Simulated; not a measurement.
# Ni5Lu, r2SCAN +U: a self-consistent calculation at fixed positions

Program: an electronic-structure code (development build), plane waves with its own PAW datasets. The cell is a known structure type with other elements put in, then strained and with its atoms displaced. It was generated, and needn't be a real material.

## Input

Lengths are in Å, energies in eV and positions fractional. Keys for the starting density, mixing and convergence are left out.

```yaml
crystal:
  lattice:
    - [4.745627, -0.005365, -0.046751]
    - [-2.37746, 4.144771, 0.032188]
    - [-0.038517, 0.008383, 3.922655]
  atoms:
    - { symbol: Ni, position: [0.453419, 0.991018, 0.449175] }
    - { symbol: Ni, position: [0.553462, 0.494282, 0.539661] }
    - { symbol: Ni, position: [0.976333, 0.490638, 0.499312] }
    - { symbol: Ni, position: [0.321728, 0.635103, 0.070676] }
    - { symbol: Ni, position: [0.719587, 0.34184, 0.950934] }
    - { symbol: Lu, position: [0.0251, 0.983141, 0.947336] }
kpoints:
  mp_grid: { grid: [5, 4, 5], shift: [0.5, 0.0, 0.5] }
magnetization:
  spin_polarized: false
scf:
  occupations: { method: methfessel_paxton, width: 0.0736 }
  lower_state_search: "off"
hamiltonian:
  pseudopotentials: { kind: paw }
  xc: r2scan
  hubbard:
    projectors: all-electron-ortho-atomic
    sites: [{ species: Ni, l: d, u: 6.37, j: 0.79 }]
basis:
  ecutwfc: 500
```

## Result

- Free energy: -43956.6525 eV per cell, -7326.1088 eV per atom (its zero depends on the PAW datasets)
- Energy extrapolated to zero smearing: -43956.6529 eV per cell
- Valence electrons: 115
- k-points at the start of the run: 51
- Spin: not polarised

Electrons near each atom are the smooth valence density's integral over a sphere (radii in Å: Ni 1.38, Lu 1.40). The spheres may overlap, only waves up to 11 Å⁻¹ are summed, and the values aren't ionic charges.

| Atom | Electrons |
|---|---|
| Ni 1 | 18.15 |
| Ni 2 | 18.44 |
| Ni 3 | 18.54 |
| Ni 4 | 18.09 |
| Ni 5 | 18.43 |
| Lu 6 | 22.88 |

Eigenvalues of the Hubbard occupation matrices (for one spin):

- Ni 1 3d: 0.82 0.91 0.92 0.94 0.94
- Ni 2 3d: 0.83 0.90 0.92 0.94 0.94
- Ni 3 3d: 0.83 0.89 0.91 0.94 0.94
- Ni 4 3d: 0.87 0.88 0.93 0.93 0.94
- Ni 5 3d: 0.84 0.91 0.92 0.94 0.94

Long-wave Fourier components of the smooth valence density, as its integral over the cell times exp(-iG·r), in electrons:

| h k l | d, Å | Re | Im |
|---|---|---|---|
| 0 1 0 | 4.142 | -14.3 | 0.18 |
| 1 -1 0 | 4.121 | -13.9 | -12.4 |
| 1 0 0 | 4.114 | -4.10 | 1.02 |
| 0 0 1 | 3.922 | 2.36 | 3.37 |
| 1 -1 -1 | 2.869 | 5.20 | -4.70 |
| 1 0 -1 | 2.860 | 29.8 | -11.4 |
| 0 1 1 | 2.854 | 21.8 | 0.11 |
| 0 1 -1 | 2.842 | 6.79 | 1.07 |
| 1 0 1 | 2.818 | 8.34 | 4.48 |
| 1 -1 1 | 2.814 | 24.5 | 18.7 |
| 1 -2 0 | 2.389 | 25.9 | -8.81 |
| 1 1 0 | 2.384 | 25.8 | -12.2 |
| 2 -1 0 | 2.373 | 24.7 | -2.46 |
| 0 2 0 | 2.071 | 39.3 | 5.14 |

This state isn't known to be the ground state.
